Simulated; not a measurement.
# Cr10Pb6, PBE +U: a self-consistent calculation at fixed positions

Program: an electronic-structure code (development build), plane waves with its own PAW datasets. The cell is a known structure type with other elements put in, at an estimated volume. It was generated, and needn't be a real material.

## Input

Lengths are in Å, energies in eV and positions fractional. Keys for the starting density, mixing and convergence are left out.

```yaml
crystal:
  lattice:
    - [4.113656, 7.125061, 0.0]
    - [-4.113656, 7.125061, 0.0]
    - [0.0, 0.0, 5.645003]
  atoms:
    - { symbol: Cr, position: [0.25, 0.75, 0.25], spin: 3.0 }
    - { symbol: Cr, position: [0.25, 0.0, 0.75], spin: 3.0 }
    - { symbol: Cr, position: [0.0, 0.25, 0.25], spin: -3.0 }
    - { symbol: Cr, position: [0.75, 0.25, 0.75], spin: -3.0 }
    - { symbol: Cr, position: [0.75, 0.0, 0.25], spin: -3.0 }
    - { symbol: Cr, position: [0.0, 0.75, 0.75], spin: 3.0 }
    - { symbol: Cr, position: [0.3333, 0.3334, 0.0], spin: 3.0 }
    - { symbol: Cr, position: [0.6666, 0.6667, 0.5], spin: 3.0 }
    - { symbol: Cr, position: [0.6667, 0.6666, 0.0], spin: -3.0 }
    - { symbol: Cr, position: [0.3334, 0.3333, 0.5], spin: -3.0 }
    - { symbol: Pb, position: [0.61, 0.39, 0.25] }
    - { symbol: Pb, position: [0.61, 0.0, 0.75] }
    - { symbol: Pb, position: [0.0, 0.61, 0.25] }
    - { symbol: Pb, position: [0.39, 0.61, 0.75] }
    - { symbol: Pb, position: [0.39, 0.0, 0.25] }
    - { symbol: Pb, position: [0.0, 0.39, 0.75] }
kpoints:
  mp_grid: { grid: [3, 3, 3], shift: [0.0, 0.0, 0.0] }
magnetization:
  spin_polarized: true
scf:
  occupations: { method: methfessel_paxton, width: 0.0127 }
hamiltonian:
  pseudopotentials: { kind: paw }
  xc: pbe
  hubbard:
    sites: [{ species: Cr, l: d, u_eff: 2.59 }]
    projectors: all-electron-ortho-atomic
basis:
  ecutwfc: 420
```

## Result

- Free energy: -105193.6729 eV per cell, -6574.6046 eV per atom (its zero depends on the PAW datasets)
- Energy extrapolated to zero smearing: -105193.6728 eV per cell
- Valence electrons: 224
- k-points at the start of the run: 10
- Spin: collinear

Electrons near each atom are the smooth valence density's integral over a sphere (radii in Å: Cr 1.40, Pb 1.40). The spheres may overlap, only waves up to 11 Å⁻¹ are summed, and the values aren't ionic charges. The spin moments are the program's own, from other spheres that don't overlap.

| Atom | Electrons | Spin moment, μB |
|---|---|---|
| Cr 1 | 12.96 | 4.02 |
| Cr 2 | 12.96 | 4.03 |
| Cr 3 | 12.96 | -4.03 |
| Cr 4 | 12.96 | -4.02 |
| Cr 5 | 12.96 | -4.03 |
| Cr 6 | 12.96 | 4.03 |
| Cr 7 | 13.12 | 3.88 |
| Cr 8 | 13.12 | 3.88 |
| Cr 9 | 13.12 | -3.88 |
| Cr 10 | 13.12 | -3.88 |
| Pb 11 | 12.25 | 0.06 |
| Pb 12 | 12.25 | 0.03 |
| Pb 13 | 12.25 | -0.03 |
| Pb 14 | 12.25 | -0.06 |
| Pb 15 | 12.25 | -0.03 |
| Pb 16 | 12.25 | 0.03 |

Long-wave Fourier components of the smooth valence density, as its integral over the cell times exp(-iG·r), in electrons:

| h k l | d, Å | Re | Im |
|---|---|---|---|
| 0 1 0 | 7.125 | -13.3 | 0.00 |
| 1 0 0 | 7.125 | -13.3 | 0.00 |
| 1 1 0 | 7.125 | -13.3 | 0.00 |
| 0 1 -1 | 4.425 | -0.04 | 0.00 |
| 1 0 -1 | 4.425 | 0.04 | 0.00 |
| 1 -1 0 | 4.114 | -4.18 | 0.00 |
| 1 2 0 | 4.114 | -4.21 | 0.00 |
| 2 1 0 | 4.114 | -4.21 | 0.00 |
| 0 2 0 | 3.562 | -17.4 | 0.00 |
| 2 0 0 | 3.562 | -17.4 | 0.00 |
| 2 2 0 | 3.562 | -17.5 | 0.00 |
| 1 -1 1 | 3.325 | 2.64 | 0.00 |
| 1 -1 -1 | 3.325 | -2.64 | 0.00 |
| 1 2 1 | 3.325 | 2.60 | 0.00 |

This state isn't known to be the ground state.
